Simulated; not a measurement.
# Sr4Cu4O8, PBE +U: a self-consistent calculation at fixed positions

Program: an electronic-structure code (development build), plane waves with its own PAW datasets. The cell matches entry 2002258 of the Crystallography Open Database, at 0.973 times its volume per atom.

## Input

Lengths are in Å, energies in eV and positions fractional. Keys for the starting density, mixing and convergence are left out.

```yaml
crystal:
  lattice:
    - [3.53223516, 0.0, 0.0]
    - [1.76611758, -8.08797633, -3.88496327]
    - [1.76611758, 8.08797633, -3.88496327]
  atoms:
    - { symbol: Sr, position: [0.125, 0.5436, 0.2064] }
    - { symbol: Sr, position: [0.625, 0.0436, 0.7064] }
    - { symbol: Sr, position: [0.375, 0.9564, 0.2936] }
    - { symbol: Sr, position: [0.875, 0.4564, 0.7936] }
    - { symbol: Cu, position: [0.125, 0.814, 0.936] }
    - { symbol: Cu, position: [0.625, 0.314, 0.436] }
    - { symbol: Cu, position: [0.375, 0.686, 0.564] }
    - { symbol: Cu, position: [0.875, 0.186, 0.064] }
    - { symbol: O, position: [0.125, 0.93, 0.82] }
    - { symbol: O, position: [0.625, 0.43, 0.32] }
    - { symbol: O, position: [0.375, 0.57, 0.68] }
    - { symbol: O, position: [0.875, 0.07, 0.18] }
    - { symbol: O, position: [0.125, 0.697, 0.053] }
    - { symbol: O, position: [0.625, 0.197, 0.553] }
    - { symbol: O, position: [0.375, 0.803, 0.447] }
    - { symbol: O, position: [0.875, 0.303, 0.947] }
kpoints:
  mp_grid: { grid: [6, 3, 3], shift: [0.5, 0.0, 0.0] }
magnetization:
  spin_polarized: true
scf:
  occupations: { method: gaussian, width: 0.0153 }
hamiltonian:
  pseudopotentials: { kind: paw }
  xc: pbe
  hubbard:
    projectors: all-electron-ortho-atomic
    sites: [{ species: Cu, l: d, u_eff: 5.57 }]
basis:
  ecutwfc: 420
```

## Result

- Free energy: -45220.1736 eV per cell, -2826.2609 eV per atom (its zero depends on the PAW datasets)
- Energy extrapolated to zero smearing: -45220.1736 eV per cell
- Valence electrons: 164
- k-points at the start of the run: 27 (the crystal's symmetry wasn't imposed)
- Spin: collinear
- Total spin moment of the cell: about 0.0 μB

Electrons near each atom are the smooth valence density's integral over a sphere (radii in Å: Sr 1.40, Cu 1.40, O 0.95). The spheres may overlap, only waves up to 11 Å⁻¹ are summed, and the values aren't ionic charges. The spin moments are the program's own, from other spheres that don't overlap.

| Atom | Electrons | Spin moment, μB |
|---|---|---|
| Sr 1 | 8.16 | 0.00 |
| Sr 2 | 8.16 | 0.00 |
| Sr 3 | 8.16 | 0.00 |
| Sr 4 | 8.16 | 0.00 |
| Cu 5 | 19.35 | 0.49 |
| Cu 6 | 19.35 | -0.49 |
| Cu 7 | 19.35 | 0.49 |
| Cu 8 | 19.35 | -0.49 |
| O 9 | 5.69 | 0.06 |
| O 10 | 5.69 | -0.06 |
| O 11 | 5.69 | 0.06 |
| O 12 | 5.69 | -0.06 |
| O 13 | 5.66 | 0.06 |
| O 14 | 5.66 | -0.06 |
| O 15 | 5.66 | 0.06 |
| O 16 | 5.66 | -0.06 |

Long-wave Fourier components of the smooth valence density, as its integral over the cell times exp(-iG·r), in electrons:

| h k l | d, Å | Re | Im |
|---|---|---|---|
| 0 1 -1 | 8.088 | 37.6 | 0.00 |
| 0 2 -2 | 4.044 | -10.1 | 0.00 |
| 0 0 2 | 3.502 | 26.8 | 0.00 |
| 0 2 0 | 3.502 | -26.8 | 0.00 |
| 1 0 1 | 3.451 | 73.0 | 0.00 |
| 1 1 0 | 3.451 | 73.0 | 0.00 |
| 1 2 -1 | 2.955 | 33.1 | 0.00 |
| 1 -1 2 | 2.955 | 33.1 | 0.00 |
| 0 1 -3 | 2.802 | 37.4 | 0.00 |
| 0 3 -1 | 2.802 | -37.4 | 0.00 |
| 0 3 -3 | 2.696 | -13.0 | 0.00 |
| 1 0 -1 | 2.580 | 42.7 | 0.00 |
| 1 1 2 | 2.580 | 42.7 | 0.00 |
| 1 2 1 | 2.580 | -42.7 | 0.00 |

This state isn't known to be the ground state.
